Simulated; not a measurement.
# MnCoSb, a composed functional: a self-consistent calculation at fixed positions

Program: an electronic-structure code (development build), plane waves with its own PAW datasets. The cell is a known structure type with other elements put in, at an estimated volume. It was generated, and needn't be a real material.

## Input

Lengths are in Å, energies in eV and positions fractional. Keys for the starting density, mixing and convergence are left out.

```yaml
crystal:
  lattice:
    - [0.0, 3.046035, 3.046035]
    - [3.046035, 0.0, 3.046035]
    - [3.046035, 3.046035, 0.0]
  atoms:
    - { symbol: Mn, position: [0.25, 0.25, 0.25], spin: 4.5 }
    - { symbol: Co, position: [0.5, 0.5, 0.5], spin: 3.0 }
    - { symbol: Sb, position: [0.0, 0.0, 0.0] }
kpoints:
  mp_grid: { grid: [3, 3, 3], shift: [0, 0, 0] }
magnetization:
  spin_polarized: true
scf:
  occupations: { method: fermi_dirac, width: 0.0349 }
hamiltonian:
  pseudopotentials: { kind: paw }
  xc:
    exchange: hjs_pbesol
    correlation: pbesol
    exx: { coeff: 0.203, omega: 0.193 }
basis:
  ecutwfc: 420
```

## Result

The hybrid ran on the mesh above. Its free energy and density were then corrected to a 5×5×5 mesh, by adding the change that a PBEsol run showed between the two meshes.

- Free energy: -15402.3241 eV per cell, -5134.1080 eV per atom (its zero depends on the PAW datasets)
- Valence electrons: 47
- k-points at the start of the run: 4
- Spin: collinear
- Total spin moment of the cell: about 5.0 μB

Electrons near each atom are the smooth valence density's integral over a sphere (radii in Å: Mn 1.40, Co 1.39, Sb 1.40). The spheres may overlap, only waves up to 11 Å⁻¹ are summed, and the values aren't ionic charges. The spin moments are the program's own, from other spheres that don't overlap.

| Atom | Electrons | Spin moment, μB |
|---|---|---|
| Mn 1 | 14.54 | 3.72 |
| Co 2 | 16.26 | 1.98 |
| Sb 3 | 13.24 | -0.11 |

Long-wave Fourier components of the smooth valence density, as its integral over the cell times exp(-iG·r), in electrons:

| h k l | d, Å | Re | Im |
|---|---|---|---|
| 0 0 1 | 3.517 | -3.51 | -11.3 |
| 0 1 0 | 3.517 | -3.51 | -11.3 |
| 1 0 0 | 3.517 | -3.51 | -11.3 |
| 1 1 1 | 3.517 | -3.51 | 11.3 |
| 0 1 1 | 3.046 | 11.1 | 0.00 |
| 1 0 1 | 3.046 | 11.1 | 0.00 |
| 1 1 0 | 3.046 | 11.1 | 0.00 |
| 1 2 1 | 2.154 | 24.6 | 0.00 |
| 2 1 1 | 2.154 | 24.6 | 0.00 |
| 0 1 -1 | 2.154 | 24.6 | 0.00 |
| 1 0 -1 | 2.154 | 24.6 | 0.00 |
| 1 1 2 | 2.154 | 24.6 | 0.00 |
| 1 -1 0 | 2.154 | 24.6 | 0.00 |
| 0 1 2 | 1.837 | -3.65 | 6.79 |

This state isn't known to be the ground state.
